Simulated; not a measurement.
# Ir2Si2Sm, PBE: a self-consistent calculation at fixed positions

Program: an electronic-structure code (development build), plane waves with its own PAW datasets. The cell is strained, with displaced atoms. It was generated, and needn't be a real material.

## Input

Lengths are in Å, energies in eV and positions fractional. Keys for the starting density, mixing and convergence are left out.

```yaml
crystal:
  lattice:
    - [-0.048297, 4.044072, 0.059841]
    - [4.187292, -0.048297, -0.040782]
    - [2.119765, 1.924128, -4.848054]
  atoms:
    - { symbol: Ir, position: [0.758711, 0.248664, 0.495707] }
    - { symbol: Ir, position: [0.246899, 0.78432, 0.49417] }
    - { symbol: Si, position: [0.400109, 0.334938, 0.228376] }
    - { symbol: Si, position: [0.629601, 0.627453, 0.75292] }
    - { symbol: Sm, position: [0.021647, 0.998856, 0.979187] }
kpoints:
  mp_grid: { grid: [5, 5, 4], shift: [0.5, 0.0, 0.5] }
magnetization:
  spin_polarized: true
scf:
  occupations: { method: methfessel_paxton, width: 0.1203 }
hamiltonian:
  pseudopotentials: { kind: paw }
  xc: pbe
basis:
  ecutwfc: 420
```

## Result

- Free energy: -33390.7206 eV per cell, -6678.1441 eV per atom (its zero depends on the PAW datasets)
- Energy extrapolated to zero smearing: -33390.7191 eV per cell
- Valence electrons: 58
- k-points at the start of the run: 50
- Spin: collinear
- Total spin moment of the cell: about 5.7 μB

Electrons near each atom are the smooth valence density's integral over a sphere (radii in Å: Ir 1.40, Si 1.40, Sm 1.40). The spheres may overlap, only waves up to 11 Å⁻¹ are summed, and the values aren't ionic charges. The spin moments are the program's own, from other spheres that don't overlap.

| Atom | Electrons | Spin moment, μB |
|---|---|---|
| Ir 1 | 16.25 | -0.01 |
| Ir 2 | 16.36 | -0.01 |
| Si 3 | 4.27 | 0.00 |
| Si 4 | 4.12 | 0.00 |
| Sm 5 | 13.83 | 5.44 |

Long-wave Fourier components of the smooth valence density, as its integral over the cell times exp(-iG·r), in electrons:

| h k l | d, Å | Re | Im |
|---|---|---|---|
| 0 0 1 | 4.855 | -14.9 | 0.75 |
| 0 1 1 | 3.872 | 4.91 | 1.11 |
| 0 1 0 | 3.817 | 11.2 | -0.46 |
| 1 0 0 | 3.771 | 8.67 | -1.21 |
| 1 0 1 | 3.693 | 6.93 | 0.02 |
| 1 -1 0 | 2.942 | -8.86 | -3.38 |
| 1 1 1 | 2.875 | -8.76 | 1.92 |
| 0 1 2 | 2.585 | 9.47 | 2.04 |
| 1 0 -1 | 2.564 | 7.29 | -2.01 |
| 1 -1 -1 | 2.556 | 23.8 | -1.14 |
| 0 1 -1 | 2.537 | 6.15 | -0.56 |
| 1 0 2 | 2.491 | 8.46 | 0.92 |
| 1 1 0 | 2.482 | 22.7 | -2.86 |
| 1 -1 1 | 2.477 | 22.5 | 1.83 |

This state isn't known to be the ground state. An open f shell has many self-consistent states, and a run often ends in a higher one.
